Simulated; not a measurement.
# F5AgSn, BLYP: a self-consistent calculation at fixed positions

Program: an electronic-structure code (development build), plane waves with its own PAW datasets. The cell is a crystal's, with a point defect. It was generated, and needn't be a real material.

## Input

Lengths are in Å, energies in eV and positions fractional. Keys for the starting density, mixing and convergence are left out.

```yaml
crystal:
  lattice:
    - [5.156103, 0.070722, 0.037151]
    - [-2.443203, 4.572222, -0.054529]
    - [0.065963, -2.785241, 5.070959]
  atoms:
    - { symbol: F, position: [0.233948, 0.837323, 0.720144] }
    - { symbol: F, position: [0.756943, 0.153375, 0.265956] }
    - { symbol: F, position: [0.574944, 0.442655, 0.704167] }
    - { symbol: F, position: [0.861812, 0.131591, 0.754622] }
    - { symbol: F, position: [0.128753, 0.861539, 0.247766] }
    - { symbol: Ag, position: [0.986257, 0.982473, 0.007085] }
    - { symbol: Sn, position: [0.48308, 0.014257, 0.509976] }
kpoints:
  mp_grid: { grid: [4, 5, 4], shift: [0.5, 0.0, 0.0] }
magnetization:
  spin_polarized: false
scf:
  occupations: { method: fermi_dirac }
  lower_state_search: "off"
hamiltonian:
  pseudopotentials: { kind: paw }
  xc: blyp
basis:
  ecutwfc: 420
```

## Result

- Free energy: -17698.8725 eV per cell, -2528.4104 eV per atom (its zero depends on the PAW datasets)
- Energy extrapolated to zero smearing: -17698.8530 eV per cell
- Valence electrons: 68
- k-points at the start of the run: 40
- Spin: not polarised

Electrons near each atom are the smooth valence density's integral over a sphere (radii in Å: F 0.96, Ag 1.40, Sn 1.40). The spheres may overlap, only waves up to 11 Å⁻¹ are summed, and the values aren't ionic charges.

| Atom | Electrons |
|---|---|
| F 1 | 6.72 |
| F 2 | 6.70 |
| F 3 | 6.80 |
| F 4 | 6.68 |
| F 5 | 6.74 |
| Ag 6 | 18.12 |
| Sn 7 | 12.81 |

Long-wave Fourier components of the smooth valence density, as its integral over the cell times exp(-iG·r), in electrons:

| h k l | d, Å | Re | Im |
|---|---|---|---|
| 0 0 1 | 5.048 | 1.83 | 6.17 |
| 1 0 0 | 4.449 | 8.96 | 3.42 |
| 0 1 -1 | 4.344 | 4.76 | 8.52 |
| 1 -1 0 | 4.230 | -1.91 | -6.89 |
| 0 1 0 | 4.018 | 33.4 | -1.10 |
| 1 -1 1 | 3.829 | 23.5 | 5.86 |
| 1 0 -1 | 3.820 | 24.8 | 8.40 |
| 1 0 1 | 3.001 | 22.2 | -3.99 |
| 1 -1 -1 | 2.862 | 20.3 | 0.26 |
| 0 1 -2 | 2.857 | 9.40 | 1.77 |
| 1 1 -1 | 2.684 | 10.5 | -1.54 |
| 1 -2 1 | 2.588 | 6.32 | -3.47 |
| 0 1 1 | 2.587 | 5.78 | -2.84 |
| 2 -1 0 | 2.574 | 1.95 | 7.13 |

This state isn't known to be the ground state.
